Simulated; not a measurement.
# Li2Co2F8, PBE: a self-consistent calculation at fixed positions

Program: an electronic-structure code (development build), plane waves with its own PAW datasets. The cell is strained, with displaced atoms. It was generated, and needn't be a real material.

## Input

Lengths are in Å, energies in eV and positions fractional. Keys for the starting density, mixing and convergence are left out.

```yaml
crystal:
  lattice:
    - [5.161423, 0.269047, 0.019438]
    - [0.230304, 4.489723, -0.127947]
    - [-2.131155, -0.251062, 5.346986]
  atoms:
    - { symbol: Li, position: [0.500118, 0.512234, 0.998245] }
    - { symbol: Li, position: [0.497823, 0.990348, 0.492132] }
    - { symbol: Co, position: [0.000932, 0.994273, 0.99759] }
    - { symbol: Co, position: [0.013622, 0.507432, 0.508227] }
    - { symbol: F, position: [0.860945, 0.792186, 0.668595] }
    - { symbol: F, position: [0.145009, 0.304785, 0.824177] }
    - { symbol: F, position: [0.146559, 0.195292, 0.337097] }
    - { symbol: F, position: [0.836978, 0.707249, 0.165649] }
    - { symbol: F, position: [0.316446, 0.691331, 0.604067] }
    - { symbol: F, position: [0.678966, 0.201385, 0.878015] }
    - { symbol: F, position: [0.678577, 0.317016, 0.391854] }
    - { symbol: F, position: [0.334052, 0.831734, 0.122638] }
kpoints:
  mp_grid: { grid: [4, 4, 4], shift: [0.0, 0.0, 0.0] }
magnetization:
  spin_polarized: false
scf:
  occupations: { method: fermi_dirac }
  lower_state_search: "off"
hamiltonian:
  pseudopotentials: { kind: paw }
  xc: pbe
basis:
  ecutwfc: 420
```

## Result

- Free energy: -17130.9137 eV per cell, -1427.5761 eV per atom (its zero depends on the PAW datasets)
- Energy extrapolated to zero smearing: -17130.7755 eV per cell
- Valence electrons: 96
- k-points at the start of the run: 36
- Spin: not polarised

Electrons near each atom are the smooth valence density's integral over a sphere (radii in Å: Li 1.40, Co 1.39, F 0.96). The spheres may overlap, only waves up to 11 Å⁻¹ are summed, and the values aren't ionic charges.

| Atom | Electrons |
|---|---|
| Li 1 | 3.95 |
| Li 2 | 3.55 |
| Co 3 | 17.67 |
| Co 4 | 17.90 |
| F 5 | 6.74 |
| F 6 | 6.66 |
| F 7 | 6.72 |
| F 8 | 6.65 |
| F 9 | 6.76 |
| F 10 | 6.76 |
| F 11 | 6.69 |
| F 12 | 6.79 |

Long-wave Fourier components of the smooth valence density, as its integral over the cell times exp(-iG·r), in electrons:

| h k l | d, Å | Re | Im |
|---|---|---|---|
| 0 0 1 | 5.349 | -1.20 | 1.04 |
| 1 0 0 | 4.792 | 28.3 | -0.94 |
| 0 1 0 | 4.467 | 0.10 | 1.32 |
| 1 0 -1 | 4.462 | -0.62 | -0.18 |
| 0 1 -1 | 3.525 | 25.0 | 1.80 |
| 1 1 0 | 3.398 | 1.51 | 0.34 |
| 1 1 -1 | 3.359 | 34.9 | -1.87 |
| 0 1 1 | 3.339 | 26.2 | -2.04 |
| 1 -1 0 | 3.150 | -1.62 | -0.87 |
| 1 0 1 | 3.060 | -0.50 | 4.09 |
| 1 -1 -1 | 2.987 | 32.8 | 0.22 |
| 1 0 -2 | 2.808 | 16.8 | -0.48 |
| 0 0 2 | 2.674 | 19.0 | -0.75 |
| 2 0 -1 | 2.560 | -0.20 | 0.95 |

This state isn't known to be the ground state.
